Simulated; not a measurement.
# Tl2Se4In2, PBE: a self-consistent calculation at fixed positions

Program: an electronic-structure code (development build), plane waves with its own PAW datasets. The cell is a known structure type with other elements put in, at an estimated volume. It was generated, and needn't be a real material.

## Input

Lengths are in Å, energies in eV and positions fractional. Keys for the starting density, mixing and convergence are left out.

```yaml
crystal:
  lattice:
    - [-4.068095, 4.068095, 3.4479]
    - [4.068095, -4.068095, 3.4479]
    - [4.068095, 4.068095, -3.4479]
  atoms:
    - { symbol: Tl, position: [0.25, 0.25, 0.0] }
    - { symbol: Tl, position: [0.75, 0.75, 0.0] }
    - { symbol: Se, position: [0.68, 0.18, 0.86] }
    - { symbol: Se, position: [0.18, 0.32, 0.5] }
    - { symbol: Se, position: [0.32, 0.82, 0.14] }
    - { symbol: Se, position: [0.82, 0.68, 0.5] }
    - { symbol: In, position: [0.75, 0.25, 0.5] }
    - { symbol: In, position: [0.25, 0.75, 0.5] }
kpoints:
  mp_grid: { grid: [4, 4, 3], shift: [0.5, 0.5, 0.5] }
magnetization:
  spin_polarized: false
scf:
  occupations: { method: gaussian, width: 0.0562 }
  lower_state_search: "off"
hamiltonian:
  pseudopotentials: { kind: paw }
  xc: pbe
basis:
  ecutwfc: 420
```

## Result

- Free energy: -55964.4193 eV per cell, -6995.5524 eV per atom (its zero depends on the PAW datasets)
- Energy extrapolated to zero smearing: -55964.4193 eV per cell
- Valence electrons: 116
- k-points at the start of the run: 16
- Spin: not polarised

Electrons near each atom are the smooth valence density's integral over a sphere (radii in Å: Tl 1.40, Se 1.40, In 1.40). The spheres may overlap, only waves up to 11 Å⁻¹ are summed, and the values aren't ionic charges.

| Atom | Electrons |
|---|---|
| Tl 1 | 11.15 |
| Tl 2 | 11.15 |
| Se 3 | 14.92 |
| Se 4 | 14.92 |
| Se 5 | 14.92 |
| Se 6 | 14.92 |
| In 7 | 11.39 |
| In 8 | 11.39 |

Long-wave Fourier components of the smooth valence density, as its integral over the cell times exp(-iG·r), in electrons:

| h k l | d, Å | Re | Im |
|---|---|---|---|
| 0 0 1 | 5.753 | -10.7 | 0.00 |
| 1 -1 0 | 5.753 | -10.7 | 0.00 |
| 1 -1 1 | 4.068 | 3.90 | 0.00 |
| 1 -1 -1 | 4.068 | 3.90 | 0.00 |
| 1 1 -1 | 3.448 | 15.0 | 0.00 |
| 0 1 1 | 3.218 | 31.8 | 0.00 |
| 0 1 -2 | 3.218 | -31.8 | 0.00 |
| 1 0 1 | 3.218 | -31.8 | 0.00 |
| 1 0 -2 | 3.218 | 31.8 | 0.00 |
| 1 -2 0 | 3.218 | -31.8 | 0.00 |
| 1 -2 1 | 3.218 | 31.8 | 0.00 |
| 2 -1 0 | 3.218 | 31.8 | 0.00 |
| 2 -1 -1 | 3.218 | -31.8 | 0.00 |
| 0 2 -1 | 2.958 | -6.61 | 0.00 |

This state isn't known to be the ground state.
